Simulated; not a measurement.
# Zr2F12Cs4, PBE: a self-consistent calculation at fixed positions

Program: an electronic-structure code (development build), plane waves with its own PAW datasets. The cell is a slab in vacuum. It was generated, and needn't be a real material.

## Input

Lengths are in Å, energies in eV and positions fractional. Keys for the starting density, mixing and convergence are left out.

```yaml
crystal:
  lattice:
    - [5.044436, 0.0, 0.0]
    - [-0.000501, 6.457246, 0.0]
    - [0.0, 0.0, 25.82799101]
  atoms:
    - { symbol: Zr, position: [0.996317, 0.116866, 0.33562155] }
    - { symbol: Zr, position: [0.003836, 0.623509, 0.55227996] }
    - { symbol: F, position: [0.187959, 0.621896, 0.48289711] }
    - { symbol: F, position: [0.211697, 0.118098, 0.69892303] }
    - { symbol: F, position: [0.194641, 0.361872, 0.37025194] }
    - { symbol: F, position: [0.205633, 0.861133, 0.58450158] }
    - { symbol: F, position: [0.193512, 0.882575, 0.37029793] }
    - { symbol: F, position: [0.19329, 0.373448, 0.58537998] }
    - { symbol: F, position: [0.80338, 0.118839, 0.40568112] }
    - { symbol: F, position: [0.804899, 0.615865, 0.62045356] }
    - { symbol: F, position: [0.794981, 0.363341, 0.30107697] }
    - { symbol: F, position: [0.806954, 0.861342, 0.5147472] }
    - { symbol: F, position: [0.799092, 0.886473, 0.30247641] }
    - { symbol: F, position: [0.801913, 0.380548, 0.51755581] }
    - { symbol: Cs, position: [0.698957, 0.617734, 0.40702306] }
    - { symbol: Cs, position: [0.701815, 0.108657, 0.62469788] }
    - { symbol: Cs, position: [0.302623, 0.135881, 0.48043792] }
    - { symbol: Cs, position: [0.30605, 0.619858, 0.69572962] }
kpoints:
  mp_grid: { grid: [4, 3, 1], shift: [0.5, 0.0, 0.0] }
magnetization:
  spin_polarized: false
scf:
  occupations: { method: fermi_dirac }
hamiltonian:
  pseudopotentials: { kind: paw }
  xc: pbe
basis:
  ecutwfc: 420
```

## Result

- Free energy: -40775.8150 eV per cell, -2265.3231 eV per atom (its zero depends on the PAW datasets)
- Energy extrapolated to zero smearing: -40775.8150 eV per cell
- Valence electrons: 144
- k-points at the start of the run: 6
- Spin: not polarised

Electrons near each atom are the smooth valence density's integral over a sphere (radii in Å: Zr 1.40, F 0.96, Cs 1.40). The spheres may overlap, only waves up to 11 Å⁻¹ are summed, and the values aren't ionic charges.

| Atom | Electrons |
|---|---|
| Zr 1 | 10.20 |
| Zr 2 | 10.36 |
| F 3 | 6.72 |
| F 4 | 6.63 |
| F 5 | 6.69 |
| F 6 | 6.72 |
| F 7 | 6.70 |
| F 8 | 6.70 |
| F 9 | 6.68 |
| F 10 | 6.72 |
| F 11 | 6.66 |
| F 12 | 6.70 |
| F 13 | 6.69 |
| F 14 | 6.71 |
| Cs 15 | 6.69 |
| Cs 16 | 6.69 |
| Cs 17 | 6.70 |
| Cs 18 | 6.67 |

Long-wave Fourier components of the smooth valence density, as its integral over the cell times exp(-iG·r), in electrons:

| h k l | d, Å | Re | Im |
|---|---|---|---|
| 0 0 1 | 25.828 | -103 | -5.87 |
| 0 0 2 | 12.914 | 21.2 | 3.18 |
| 0 0 3 | 8.609 | 25.1 | 8.65 |
| 0 1 0 | 6.457 | 0.50 | -0.44 |
| 0 0 4 | 6.457 | -15.1 | -20.5 |
| 0 1 1 | 6.264 | -5.17 | -12.2 |
| 0 1 -1 | 6.264 | 12.2 | 5.68 |
| 0 1 2 | 5.776 | 0.28 | 21.6 |
| 0 1 -2 | 5.776 | -22.2 | -1.88 |
| 0 1 3 | 5.166 | 5.38 | -19.2 |
| 0 1 -3 | 5.166 | 20.2 | -3.27 |
| 0 0 5 | 5.166 | -9.54 | 21.8 |
| 1 0 0 | 5.044 | 35.0 | 0.08 |
| 1 0 1 | 4.951 | -9.01 | -8.95 |

This state isn't known to be the ground state.
